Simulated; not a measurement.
# La2Rh2, PBE with spin-orbit coupling: a self-consistent calculation at fixed positions

Program: an electronic-structure code (development build), plane waves with its own PAW datasets. The cell is a known structure type with other elements put in, at an estimated volume. It was generated, and needn't be a real material.

## Input

Lengths are in Å, energies in eV and positions fractional. Keys for the starting density, mixing and convergence are left out.

```yaml
crystal:
  lattice:
    - [3.668843, 3.668843, 0.0]
    - [3.668843, -3.668843, 0.0]
    - [0.0, 0.0, 3.668843]
  atoms:
    - { symbol: La, position: [0.0, 0.5, 0.5] }
    - { symbol: La, position: [0.5, 0.0, 0.5] }
    - { symbol: Rh, position: [0.0, 0.0, 0.0], spin: 1, spin_axis: [0.0, 0.0, 1.0] }
    - { symbol: Rh, position: [0.5, 0.5, 0.0], spin: 1, spin_axis: [0.0, 0.0, 1.0] }
kpoints:
  mp_grid: { grid: [4, 4, 5], shift: [0.0, 0.0, 0.5] }
magnetization:
  noncollinear: true
  spin_orbit: true
scf:
  occupations: { method: gaussian, width: 0.2672 }
hamiltonian:
  pseudopotentials: { kind: paw_fr }
  xc: pbe
basis:
  ecutwfc: 420
```

## Result

- Free energy: -25322.5959 eV per cell, -6330.6490 eV per atom (its zero depends on the PAW datasets)
- Energy extrapolated to zero smearing: -25322.5379 eV per cell
- Valence electrons: 56
- k-points at the start of the run: 18
- Spin: spinor wavefunctions, with every site's spin moment under 0.01 μB

Electrons near each atom are the smooth valence density's integral over a sphere (radii in Å: La 1.40, Rh 1.40). The spheres may overlap, only waves up to 11 Å⁻¹ are summed, and the values aren't ionic charges.

| Atom | Electrons |
|---|---|
| La 1 | 8.24 |
| La 2 | 8.24 |
| Rh 3 | 16.11 |
| Rh 4 | 16.11 |

Long-wave Fourier components of the smooth valence density, as the integral over the cell of the density times exp(-iG·r), in electrons:

| h k l | d, Å | Re | Im |
|---|---|---|---|
| 0 0 1 | 3.669 | 14.1 | 0.00 |
| 1 1 0 | 3.669 | 14.2 | 0.00 |
| 1 -1 0 | 3.669 | 14.2 | 0.00 |
| 0 2 0 | 2.594 | 24.7 | 0.00 |
| 1 1 1 | 2.594 | 24.7 | 0.00 |
| 1 1 -1 | 2.594 | 24.7 | 0.00 |
| 1 -1 1 | 2.594 | 24.7 | 0.00 |
| 1 -1 -1 | 2.594 | 24.7 | 0.00 |
| 2 0 0 | 2.594 | 24.7 | 0.00 |
| 0 2 1 | 2.118 | 10.8 | 0.00 |
| 0 2 -1 | 2.118 | 10.8 | 0.00 |
| 2 0 1 | 2.118 | 10.8 | 0.00 |
| 2 0 -1 | 2.118 | 10.8 | 0.00 |
| 0 0 2 | 1.834 | 13.4 | 0.00 |

This state isn't known to be the ground state.
